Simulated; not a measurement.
# O6Sr2Te2, PBE with spin-orbit coupling: a self-consistent calculation at fixed positions

Program: an electronic-structure code (development build), plane waves with its own PAW datasets. The cell is a known structure type with other elements put in, then strained and with its atoms displaced. It was generated, and needn't be a real material.

## Input

Lengths are in Å, energies in eV and positions fractional. Keys for the starting density, mixing and convergence are left out.

```yaml
crystal:
  lattice:
    - [4.39753, 0.014064, -0.039368]
    - [0.018041, 5.98137, 0.087815]
    - [-1.961718, 0.09461, 6.831673]
  atoms:
    - { symbol: O, position: [0.18298, 0.011965, 0.326107] }
    - { symbol: O, position: [0.842732, 0.513927, 0.684064] }
    - { symbol: O, position: [0.83728, 0.995691, 0.669934] }
    - { symbol: O, position: [0.200523, 0.476688, 0.342649] }
    - { symbol: O, position: [0.657159, 0.237018, 0.114721] }
    - { symbol: O, position: [0.338565, 0.772435, 0.886517] }
    - { symbol: Sr, position: [0.336079, 0.255466, 0.68646] }
    - { symbol: Sr, position: [0.68004, 0.766325, 0.325507] }
    - { symbol: Te, position: [0.088234, 0.255336, 0.147569] }
    - { symbol: Te, position: [0.940385, 0.764133, 0.849551] }
kpoints:
  mp_grid: { grid: [4, 3, 3], shift: [0.5, 0.5, 0.5] }
magnetization:
  noncollinear: true
  spin_orbit: true
scf:
  occupations: { method: fermi_dirac }
hamiltonian:
  pseudopotentials: { kind: paw_fr }
  xc: pbe
basis:
  ecutwfc: 420
```

## Result

- Free energy: -24462.7994 eV per cell, -2446.2799 eV per atom (its zero depends on the PAW datasets)
- Energy extrapolated to zero smearing: -24462.7994 eV per cell
- Valence electrons: 88
- k-points at the start of the run: 18
- Spin: spinor wavefunctions, with every site's spin moment under 0.01 μB

Electrons near each atom are the smooth valence density's integral over a sphere (radii in Å: O 0.95, Sr 1.40, Te 1.40). The spheres may overlap, only waves up to 11 Å⁻¹ are summed, and the values aren't ionic charges.

| Atom | Electrons |
|---|---|
| O 1 | 5.72 |
| O 2 | 5.69 |
| O 3 | 5.76 |
| O 4 | 5.68 |
| O 5 | 5.71 |
| O 6 | 5.87 |
| Sr 7 | 7.95 |
| Sr 8 | 7.94 |
| Te 9 | 14.86 |
| Te 10 | 15.42 |

Long-wave Fourier components of the smooth valence density, as its integral over the cell times exp(-iG·r), in electrons:

| h k l | d, Å | Re | Im |
|---|---|---|---|
| 0 0 1 | 6.812 | 7.36 | 0.78 |
| 0 1 0 | 5.979 | 2.59 | -0.74 |
| 0 1 1 | 4.561 | -14.8 | -0.21 |
| 0 1 -1 | 4.429 | 16.8 | -0.27 |
| 1 0 0 | 4.215 | 18.4 | -2.53 |
| 1 0 -1 | 4.153 | 14.9 | -2.86 |
| 1 1 0 | 3.469 | -11.8 | 2.56 |
| 1 -1 0 | 3.422 | 12.0 | -0.18 |
| 1 -1 -1 | 3.417 | -22.6 | -0.06 |
| 0 0 2 | 3.406 | -21.9 | 1.21 |
| 1 1 -1 | 3.404 | 20.4 | -2.66 |
| 1 0 1 | 3.200 | -4.01 | 1.41 |
| 1 0 -2 | 3.119 | -14.1 | 0.26 |
| 0 1 2 | 2.998 | -32.7 | 1.32 |

This state isn't known to be the ground state.
